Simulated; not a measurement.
# PbF5Zn, PBE with spin-orbit coupling: a self-consistent calculation at fixed positions

Program: an electronic-structure code (development build), plane waves with its own PAW datasets. The cell is a crystal's, with a point defect. It was generated, and needn't be a real material.

## Input

Lengths are in Å, energies in eV and positions fractional. Keys for the starting density, mixing and convergence are left out.

```yaml
crystal:
  lattice:
    - [2.538029, 4.542103, -0.158529]
    - [-2.615157, 4.586633, -0.101106]
    - [-0.026276, -3.178615, 4.745666]
  atoms:
    - { symbol: Pb, position: [0.478052, 0.506637, 0.523058] }
    - { symbol: F, position: [0.273714, 0.554759, 0.735174] }
    - { symbol: F, position: [0.89992, 0.244069, 0.752078] }
    - { symbol: F, position: [0.62919, 0.90155, 0.745244] }
    - { symbol: F, position: [0.118, 0.790765, 0.263432] }
    - { symbol: F, position: [0.408844, 0.065361, 0.233197] }
    - { symbol: Zn, position: [0.017629, 0.989114, 0.004146] }
kpoints:
  mp_grid: { grid: [4, 4, 4], shift: [0.5, 0.0, 0.5] }
magnetization:
  noncollinear: true
  spin_orbit: true
scf:
  occupations: { method: gaussian, width: 0.0157 }
hamiltonian:
  pseudopotentials: { kind: paw_fr }
  xc: pbe
basis:
  ecutwfc: 420
```

## Result

- Free energy: -19304.4372 eV per cell, -2757.7767 eV per atom (its zero depends on the PAW datasets)
- Energy extrapolated to zero smearing: -19304.4370 eV per cell
- Valence electrons: 61
- k-points at the start of the run: 32
- Spin: spinor wavefunctions, with every site's spin moment under 0.01 μB

Electrons near each atom are the smooth valence density's integral over a sphere (radii in Å: Pb 1.40, F 0.96, Zn 1.40). The spheres may overlap, only waves up to 11 Å⁻¹ are summed, and the values aren't ionic charges.

| Atom | Electrons |
|---|---|
| Pb 1 | 12.49 |
| F 2 | 6.81 |
| F 3 | 6.71 |
| F 4 | 6.71 |
| F 5 | 6.71 |
| F 6 | 6.71 |
| Zn 7 | 11.61 |

Long-wave Fourier components of the smooth valence density, as its integral over the cell times exp(-iG·r), in electrons:

| h k l | d, Å | Re | Im |
|---|---|---|---|
| 0 0 1 | 4.652 | -0.78 | 7.62 |
| 1 1 -1 | 4.409 | -1.72 | -5.05 |
| 0 1 0 | 4.290 | 6.74 | 4.11 |
| 1 0 0 | 4.183 | -0.85 | -7.93 |
| 1 0 -1 | 3.837 | 26.7 | 1.67 |
| 0 1 -1 | 3.809 | 15.0 | 8.25 |
| 1 1 0 | 3.719 | 17.7 | 4.49 |
| 1 1 -2 | 2.851 | 14.5 | -2.62 |
| 0 1 1 | 2.751 | 18.8 | -8.41 |
| 1 0 1 | 2.684 | 5.96 | -0.32 |
| 1 2 -1 | 2.638 | -0.56 | 7.53 |
| 2 1 -1 | 2.597 | 2.11 | -0.78 |
| 1 -1 0 | 2.576 | 4.36 | 5.14 |
| 1 0 -2 | 2.418 | 3.41 | -0.51 |

This state isn't known to be the ground state.
